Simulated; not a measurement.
# CsFe2Sb2, a composed functional: a self-consistent calculation at fixed positions

Program: an electronic-structure code (development build), plane waves with its own PAW datasets. The cell is strained, with displaced atoms. It was generated, and needn't be a real material.

## Input

Lengths are in Å, energies in eV and positions fractional. Keys for the starting density, mixing and convergence are left out.

```yaml
crystal:
  lattice:
    - [0.010406, 4.048494, 0.012558]
    - [4.127828, 0.010406, -0.006764]
    - [2.081437, 2.006579, -7.222331]
  atoms:
    - { symbol: Cs, position: [0.98842, 0.022502, 0.021268] }
    - { symbol: Fe, position: [0.744771, 0.272583, 0.501029], spin: 4.0 }
    - { symbol: Fe, position: [0.243532, 0.76107, 0.493549], spin: -4.0 }
    - { symbol: Sb, position: [0.332027, 0.366857, 0.27345] }
    - { symbol: Sb, position: [0.625144, 0.617975, 0.732472] }
kpoints:
  mp_grid: { grid: [3, 3, 2], shift: [0, 0, 0] }
magnetization:
  spin_polarized: true
scf:
  occupations: { method: fermi_dirac }
hamiltonian:
  pseudopotentials: { kind: paw }
  xc:
    exchange: pbe
    correlation: pbe
    exx: { coeff: 0.217, omega: 0.126 }
basis:
  ecutwfc: 420
```

## Result

The hybrid ran on the mesh above. Its free energy and density were then corrected to a 5×5×3 mesh, by adding the change that a PBE run showed between the two meshes.

- Free energy: -27609.5210 eV per cell, -5521.9042 eV per atom (its zero depends on the PAW datasets)
- Valence electrons: 71
- k-points at the start of the run: 10
- Spin: collinear
- Total spin moment of the cell: about 0.1 μB

Electrons near each atom are the smooth valence density's integral over a sphere (radii in Å: Cs 1.40, Fe 1.40, Sb 1.40). The spheres may overlap, only waves up to 11 Å⁻¹ are summed, and the values aren't ionic charges. The spin moments are the program's own, from other spheres that don't overlap.

| Atom | Electrons | Spin moment, μB |
|---|---|---|
| Cs 1 | 6.77 | 0.00 |
| Fe 2 | 15.41 | 3.26 |
| Fe 3 | 15.39 | -3.25 |
| Sb 4 | 13.41 | 0.02 |
| Sb 5 | 13.31 | -0.01 |

Long-wave Fourier components of the smooth valence density, as its integral over the cell times exp(-iG·r), in electrons:

| h k l | d, Å | Re | Im |
|---|---|---|---|
| 0 0 1 | 7.225 | -26.1 | -1.42 |
| 0 1 1 | 3.973 | -7.31 | -1.79 |
| 0 1 0 | 3.966 | -11.6 | -1.28 |
| 1 0 0 | 3.905 | -8.28 | -1.41 |
| 1 0 1 | 3.892 | -11.4 | -2.08 |
| 0 0 2 | 3.612 | 8.95 | 0.54 |
| 0 1 2 | 3.139 | 16.9 | -0.93 |
| 0 1 -1 | 3.129 | 18.1 | 0.89 |
| 1 0 -1 | 3.109 | 19.3 | 3.07 |
| 1 0 2 | 3.090 | 18.5 | 0.90 |
| 1 1 1 | 2.898 | -2.30 | 3.45 |
| 1 -1 0 | 2.883 | -2.17 | -1.07 |
| 1 1 0 | 2.692 | 21.3 | -2.04 |
| 1 1 2 | 2.688 | 21.4 | -1.81 |

This state isn't known to be the ground state.
